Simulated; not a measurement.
# TeCu2Na2O6, PBE +U: a self-consistent calculation at fixed positions

Program: an electronic-structure code (development build), plane waves with its own PAW datasets. The cell is a slab in vacuum. It was generated, and needn't be a real material.

## Input

Lengths are in Å, energies in eV and positions fractional. Keys for the starting density, mixing and convergence are left out.

```yaml
crystal:
  lattice:
    - [8.801451, 0.0, 0.0]
    - [-0.480925, 5.213436, 0.0]
    - [0.0, 0.0, 19.72621151]
  atoms:
    - { symbol: Te, position: [0.348604, 0.713845, 0.55066914] }
    - { symbol: Cu, position: [0.060945, 0.599868, 0.44344781] }
    - { symbol: Cu, position: [0.214147, 0.165257, 0.49316659] }
    - { symbol: Na, position: [0.56422, 0.154602, 0.44472848] }
    - { symbol: Na, position: [0.725306, 0.629249, 0.50027225] }
    - { symbol: O, position: [0.825189, 0.284106, 0.43089876] }
    - { symbol: O, position: [0.339456, 0.878451, 0.46684475] }
    - { symbol: O, position: [0.473267, 0.420523, 0.5126291] }
    - { symbol: O, position: [0.983894, 0.884295, 0.4814901] }
    - { symbol: O, position: [0.146216, 0.48527, 0.53955068] }
    - { symbol: O, position: [0.535084, 0.909306, 0.56910124] }
kpoints:
  mp_grid: { grid: [2, 4, 1], shift: [0.5, 0.5, 0.0] }
magnetization:
  spin_polarized: true
scf:
  occupations: { method: fermi_dirac }
hamiltonian:
  pseudopotentials: { kind: paw }
  xc: pbe
  hubbard: { projectors: atomic, sites: [{ species: Cu, l: d, u_eff: 4.28 }] }
efield:
  axis: 3
  dipole_correction: true
basis:
  ecutwfc: 420
```

## Result

- Free energy: -26594.8892 eV per cell, -2417.7172 eV per atom (its zero depends on the PAW datasets)
- Energy extrapolated to zero smearing: -26594.7960 eV per cell
- Valence electrons: 108
- k-points at the start of the run: 4
- Spin: collinear
- Total spin moment of the cell: about 3.9 μB

Electrons near each atom are the smooth valence density's integral over a sphere (radii in Å: Te 1.40, Cu 1.40, Na 1.40, O 0.95). The spheres may overlap, only waves up to 11 Å⁻¹ are summed, and the values aren't ionic charges. The spin moments are the program's own, from other spheres that don't overlap.

| Atom | Electrons | Spin moment, μB |
|---|---|---|
| Te 1 | 14.62 | 0.03 |
| Cu 2 | 18.40 | 0.32 |
| Cu 3 | 18.31 | 0.31 |
| Na 4 | 8.37 | 0.00 |
| Na 5 | 8.22 | 0.00 |
| O 6 | 5.28 | 1.01 |
| O 7 | 5.70 | 0.07 |
| O 8 | 5.52 | 0.23 |
| O 9 | 5.37 | 0.77 |
| O 10 | 5.54 | 0.35 |
| O 11 | 5.57 | 0.35 |

Long-wave Fourier components of the smooth valence density, as its integral over the cell times exp(-iG·r), in electrons:

| h k l | d, Å | Re | Im |
|---|---|---|---|
| 0 0 1 | 19.726 | -103 | -5.35 |
| 0 0 2 | 9.863 | 89.2 | 10.1 |
| 1 0 0 | 8.764 | 0.85 | -28.2 |
| 1 0 1 | 8.009 | 2.58 | 18.2 |
| 1 0 -1 | 8.009 | -4.47 | 36.8 |
| 0 0 3 | 6.575 | -69.3 | -13.6 |
| 1 0 2 | 6.551 | -5.08 | -8.72 |
| 1 0 -2 | 6.551 | 7.39 | -42.1 |
| 1 0 3 | 5.260 | 6.21 | 1.10 |
| 1 0 -3 | 5.260 | -8.90 | 43.3 |
| 0 1 0 | 5.213 | -7.63 | 8.75 |
| 0 1 1 | 5.040 | 2.01 | -6.46 |
| 0 1 -1 | 5.040 | 12.2 | -9.37 |
| 0 0 4 | 4.932 | 46.9 | 15.5 |

This state isn't known to be the ground state.
